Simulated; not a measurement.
# RbRe, a composed functional: a self-consistent calculation at fixed positions

Program: an electronic-structure code (development build), plane waves with its own PAW datasets. The cell is a known structure type with other elements put in, at an estimated volume. It was generated, and needn't be a real material.

## Input

Lengths are in Å, energies in eV and positions fractional. Keys for the starting density, mixing and convergence are left out.

```yaml
crystal:
  lattice:
    - [3.5520153, 0.0, 0.0]
    - [0.0, 3.5520153, 0.0]
    - [0.0, 0.0, 3.5520153]
  atoms:
    - { symbol: Rb, position: [0.0, 0.0, 0.0] }
    - { symbol: Re, position: [0.5, 0.5, 0.5], spin: 2.0 }
kpoints:
  mp_grid: { grid: [3, 3, 3], shift: [0, 0, 0] }
magnetization:
  spin_polarized: true
scf:
  occupations: { method: fermi_dirac, width: 0.0613 }
hamiltonian:
  pseudopotentials: { kind: paw }
  xc: { preset: r2scan0, exx: 0.383 }
basis:
  ecutwfc: 500
```

## Result

The hybrid ran on the mesh above. Its free energy and density were then corrected to a 5×5×5 mesh, by adding the change that an r2SCAN run showed between the two meshes.

- Free energy: -14146.0241 eV per cell, -7073.0121 eV per atom (its zero depends on the PAW datasets)
- Valence electrons: 24
- Spin: collinear
- Total spin moment of the cell: about 4.0 μB

Electrons near each atom are the smooth valence density's integral over a sphere (radii in Å: Rb 1.40, Re 1.40). The spheres may overlap, only waves up to 11 Å⁻¹ are summed, and the values aren't ionic charges. The spin moments are the program's own, from other spheres that don't overlap.

| Atom | Electrons | Spin moment, μB |
|---|---|---|
| Rb 1 | 7.71 | 0.10 |
| Re 2 | 13.35 | 3.49 |

Long-wave Fourier components of the smooth valence density, as its integral over the cell times exp(-iG·r), in electrons:

| h k l | d, Å | Re | Im |
|---|---|---|---|
| 0 0 1 | 3.552 | -4.64 | 0.00 |
| 0 1 0 | 3.552 | -4.66 | 0.00 |
| 1 0 0 | 3.552 | -4.66 | 0.00 |
| 0 1 1 | 2.512 | 9.73 | 0.00 |
| 0 1 -1 | 2.512 | 9.73 | 0.00 |
| 1 0 1 | 2.512 | 9.73 | 0.00 |
| 1 0 -1 | 2.512 | 9.73 | 0.00 |
| 1 1 0 | 2.512 | 9.75 | 0.00 |
| 1 -1 0 | 2.512 | 9.75 | 0.00 |
| 1 1 1 | 2.051 | -2.71 | 0.00 |
| 1 1 -1 | 2.051 | -2.71 | 0.00 |
| 1 -1 1 | 2.051 | -2.71 | 0.00 |
| 1 -1 -1 | 2.051 | -2.71 | 0.00 |
| 0 0 2 | 1.776 | 4.94 | 0.00 |

This state isn't known to be the ground state.
